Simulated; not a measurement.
# Gd2N2, PBE +U: a self-consistent calculation at fixed positions

Program: an electronic-structure code (development build), plane waves with its own PAW datasets. The cell is a known structure type with other elements put in, at an estimated volume. It was generated, and needn't be a real material.

## Input

Lengths are in Å, energies in eV and positions fractional. Keys for the starting density, mixing and convergence are left out.

```yaml
crystal:
  lattice:
    - [4.95480369, 2.47740184, 2.47740184]
    - [2.47740184, 4.95480369, 2.47740184]
    - [2.47740184, 2.47740184, 4.95480369]
  atoms:
    - { symbol: Gd, position: [0.0, 0.0, 0.0], spin: 7.0 }
    - { symbol: Gd, position: [0.5, 0.5, 0.5], spin: 7.0 }
    - { symbol: "N", position: [0.25, 0.25, 0.25] }
    - { symbol: "N", position: [0.75, 0.75, 0.75] }
kpoints:
  mp_grid: { grid: [6, 6, 6], shift: [0.0, 0.0, 0.0] }
magnetization:
  spin_polarized: true
scf:
  occupations: { method: gaussian, width: 0.0346 }
hamiltonian:
  pseudopotentials: { kind: paw }
  xc: pbe
  hubbard:
    sites: [{ species: Gd, l: f, u_eff: 7.04 }]
    projectors: all-electron-ortho-atomic
basis:
  ecutwfc: 420
```

## Result

- Free energy: -19438.1724 eV per cell, -4859.5431 eV per atom (its zero depends on the PAW datasets)
- Energy extrapolated to zero smearing: -19438.1724 eV per cell
- Valence electrons: 46
- k-points at the start of the run: 32
- Spin: collinear
- Total spin moment of the cell: about 14.0 μB

Electrons near each atom are the smooth valence density's integral over a sphere (radii in Å: Gd 1.40, N 1.02). The spheres may overlap, only waves up to 11 Å⁻¹ are summed, and the values aren't ionic charges. The spin moments are the program's own, from other spheres that don't overlap.

| Atom | Electrons | Spin moment, μB |
|---|---|---|
| Gd 1 | 15.84 | 6.93 |
| Gd 2 | 15.84 | 6.93 |
| N 3 | 4.82 | -0.14 |
| N 4 | 4.82 | -0.14 |

Long-wave Fourier components of the smooth valence density, as its integral over the cell times exp(-iG·r), in electrons:

| h k l | d, Å | Re | Im |
|---|---|---|---|
| 0 1 1 | 2.861 | 13.2 | 0.00 |
| 1 0 1 | 2.861 | 13.2 | 0.00 |
| 1 1 0 | 2.861 | 13.2 | 0.00 |
| 2 2 2 | 2.861 | 13.2 | 0.00 |
| 1 2 1 | 2.477 | 23.1 | 0.00 |
| 1 1 2 | 2.477 | 23.1 | 0.00 |
| 2 1 1 | 2.477 | 23.1 | 0.00 |
| 0 1 -1 | 1.752 | 13.3 | 0.00 |
| 1 -1 0 | 1.752 | 13.3 | 0.00 |
| 1 0 -1 | 1.752 | 13.3 | 0.00 |
| 2 3 3 | 1.752 | 13.3 | 0.00 |
| 3 3 2 | 1.752 | 13.3 | 0.00 |
| 3 2 3 | 1.752 | 13.3 | 0.00 |
| 0 2 0 | 1.494 | 5.20 | 0.00 |

This state isn't known to be the ground state.
